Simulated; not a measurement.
# Ge16La8, PBE: a self-consistent calculation at fixed positions

Program: an electronic-structure code (development build), plane waves with its own PAW datasets. The cell is disordered. It was generated, and needn't be a real material.

## Input

Lengths are in Å, energies in eV and positions fractional. Keys for the starting density, mixing and convergence are left out.

```yaml
crystal:
  lattice:
    - [7.965123, 0.102255, -0.622058]
    - [0.048697, 8.331078, 0.686843]
    - [1.579096, 1.472644, 8.81305]
  atoms:
    - { symbol: Ge, position: [0.092037, 0.435261, 0.202219] }
    - { symbol: Ge, position: [0.725242, 0.002744, 0.269918] }
    - { symbol: Ge, position: [0.793407, 0.981918, 0.531908] }
    - { symbol: Ge, position: [0.473999, 0.055072, 0.44018] }
    - { symbol: Ge, position: [0.537691, 0.926883, 0.70703] }
    - { symbol: Ge, position: [0.972335, 0.218226, 0.419526] }
    - { symbol: Ge, position: [0.24379, 0.168987, 0.280717] }
    - { symbol: Ge, position: [0.041103, 0.715084, 0.04964] }
    - { symbol: Ge, position: [0.002348, 0.228304, 0.722639] }
    - { symbol: Ge, position: [0.986398, 0.001146, 0.076315] }
    - { symbol: Ge, position: [0.981416, 0.473119, 0.505205] }
    - { symbol: Ge, position: [0.087532, 0.343121, 0.963127] }
    - { symbol: Ge, position: [0.311107, 0.409745, 0.382514] }
    - { symbol: Ge, position: [0.603429, 0.315613, 0.273173] }
    - { symbol: Ge, position: [0.321706, 0.726738, 0.13751] }
    - { symbol: Ge, position: [0.059483, 0.927762, 0.803926] }
    - { symbol: La, position: [0.60299, 0.294351, 0.605693] }
    - { symbol: La, position: [0.298276, 0.640758, 0.806964] }
    - { symbol: La, position: [0.337085, 0.080605, 0.931435] }
    - { symbol: La, position: [0.509787, 0.702264, 0.414756] }
    - { symbol: La, position: [0.72584, 0.251612, 0.972707] }
    - { symbol: La, position: [0.087066, 0.827511, 0.384007] }
    - { symbol: La, position: [0.682331, 0.818274, 0.02722] }
    - { symbol: La, position: [0.77107, 0.636742, 0.716432] }
kpoints:
  mp_grid: { grid: [3, 3, 2], shift: [0.0, 0.0, 0.5] }
magnetization:
  spin_polarized: false
scf:
  occupations: { method: gaussian, width: 0.033 }
  lower_state_search: "off"
hamiltonian:
  pseudopotentials: { kind: paw }
  xc: pbe
basis:
  ecutwfc: 420
```

## Result

- Free energy: -118720.6086 eV per cell, -4946.6920 eV per atom (its zero depends on the PAW datasets)
- Energy extrapolated to zero smearing: -118720.6024 eV per cell
- Valence electrons: 312
- k-points at the start of the run: 9
- Spin: not polarised

Electrons near each atom are the smooth valence density's integral over a sphere (radii in Å: Ge 1.40, La 1.40). The spheres may overlap, only waves up to 11 Å⁻¹ are summed, and the values aren't ionic charges.

| Atom | Electrons |
|---|---|
| Ge 1 | 13.19 |
| Ge 2 | 13.19 |
| Ge 3 | 13.23 |
| Ge 4 | 13.22 |
| Ge 5 | 13.19 |
| Ge 6 | 13.16 |
| Ge 7 | 13.13 |
| Ge 8 | 13.22 |
| Ge 9 | 12.97 |
| Ge 10 | 13.14 |
| Ge 11 | 13.03 |
| Ge 12 | 12.99 |
| Ge 13 | 13.04 |
| Ge 14 | 12.95 |
| Ge 15 | 13.04 |
| Ge 16 | 13.01 |
| La 17 | 8.35 |
| La 18 | 8.27 |
| La 19 | 8.35 |
| La 20 | 8.36 |
| La 21 | 8.39 |
| La 22 | 8.26 |
| La 23 | 8.34 |
| La 24 | 8.31 |

Long-wave Fourier components of the smooth valence density, as its integral over the cell times exp(-iG·r), in electrons:

| h k l | d, Å | Re | Im |
|---|---|---|---|
| 0 0 1 | 8.759 | -11.6 | -31.0 |
| 0 1 0 | 8.109 | 31.8 | -23.6 |
| 1 0 0 | 7.949 | 34.1 | -8.59 |
| 0 1 1 | 6.834 | -15.1 | 34.0 |
| 1 0 1 | 6.203 | 6.79 | -16.2 |
| 1 -1 0 | 5.713 | -15.0 | 40.7 |
| 1 1 0 | 5.641 | -9.43 | 12.8 |
| 1 0 -1 | 5.614 | 42.8 | -27.3 |
| 1 1 1 | 5.364 | 47.2 | -2.99 |
| 0 1 -1 | 5.340 | 16.1 | 16.0 |
| 1 -1 -1 | 5.018 | -1.09 | -10.3 |
| 1 -1 1 | 4.582 | 10.4 | -12.6 |
| 0 0 2 | 4.379 | 1.19 | 15.1 |
| 0 1 2 | 4.316 | 25.5 | 7.89 |

This state isn't known to be the ground state.
